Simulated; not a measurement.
# Au2NSr4, a composed functional: a self-consistent calculation at fixed positions

Program: an electronic-structure code (development build), plane waves with its own PAW datasets. The cell is a crystal's, with a point defect. It was generated, and needn't be a real material.

## Input

Lengths are in Å, energies in eV and positions fractional. Keys for the starting density, mixing and convergence are left out.

```yaml
crystal:
  lattice:
    - [3.843705, 0.015221, 0.011244]
    - [1.883689, -9.673441, 0.025015]
    - [-0.015558, 0.010702, -5.334623]
  atoms:
    - { symbol: Au, position: [0.018755, 0.927083, 0.774183] }
    - { symbol: Au, position: [0.966556, 0.082495, 0.25171] }
    - { symbol: "N", position: [0.810541, 0.406374, 0.75032] }
    - { symbol: Sr, position: [0.201901, 0.570025, 0.75171] }
    - { symbol: Sr, position: [0.778349, 0.433619, 0.252238] }
    - { symbol: Sr, position: [0.402193, 0.207857, 0.751502] }
    - { symbol: Sr, position: [0.590524, 0.809983, 0.253362] }
kpoints:
  mp_grid: { grid: [5, 2, 4], shift: [0.5, 0.0, 0.5] }
magnetization:
  spin_polarized: false
scf:
  occupations: { method: fermi_dirac }
  lower_state_search: "off"
hamiltonian:
  pseudopotentials: { kind: paw }
  xc:
    exchange: { pbe: { weight: 1.0, kappa: 1.219, mu: 0.1596 } }
    correlation: lyp
basis:
  ecutwfc: 420
```

## Result

- Free energy: -40509.4819 eV per cell, -5787.0688 eV per atom (its zero depends on the PAW datasets)
- Energy extrapolated to zero smearing: -40509.4336 eV per cell
- Valence electrons: 83
- k-points at the start of the run: 20
- Spin: not polarised

Electrons near each atom are the smooth valence density's integral over a sphere (radii in Å: Au 1.40, N 1.02, Sr 1.40). The spheres may overlap, only waves up to 11 Å⁻¹ are summed, and the values aren't ionic charges.

| Atom | Electrons |
|---|---|
| Au 1 | 17.77 |
| Au 2 | 17.78 |
| N 3 | 4.69 |
| Sr 4 | 8.19 |
| Sr 5 | 8.11 |
| Sr 6 | 8.03 |
| Sr 7 | 8.01 |

Long-wave Fourier components of the smooth valence density, as its integral over the cell times exp(-iG·r), in electrons:

| h k l | d, Å | Re | Im |
|---|---|---|---|
| 0 1 0 | 9.681 | 17.1 | -3.84 |
| 0 0 1 | 5.335 | 2.18 | 4.54 |
| 0 2 0 | 4.840 | 17.4 | 4.14 |
| 0 1 -1 | 4.680 | 6.54 | 5.16 |
| 0 1 1 | 4.664 | -2.67 | -3.16 |
| 1 0 0 | 3.776 | 22.2 | 4.99 |
| 1 1 0 | 3.764 | 20.3 | -3.12 |
| 0 2 -1 | 3.592 | 12.3 | -0.30 |
| 0 2 1 | 3.578 | -9.89 | 3.40 |
| 1 -1 0 | 3.314 | 13.1 | -0.91 |
| 1 2 0 | 3.291 | 11.8 | 1.94 |
| 0 3 0 | 3.227 | -7.71 | -2.37 |
| 1 0 -1 | 3.089 | -13.4 | -2.47 |
| 1 1 -1 | 3.085 | 20.9 | 0.68 |

This state isn't known to be the ground state.
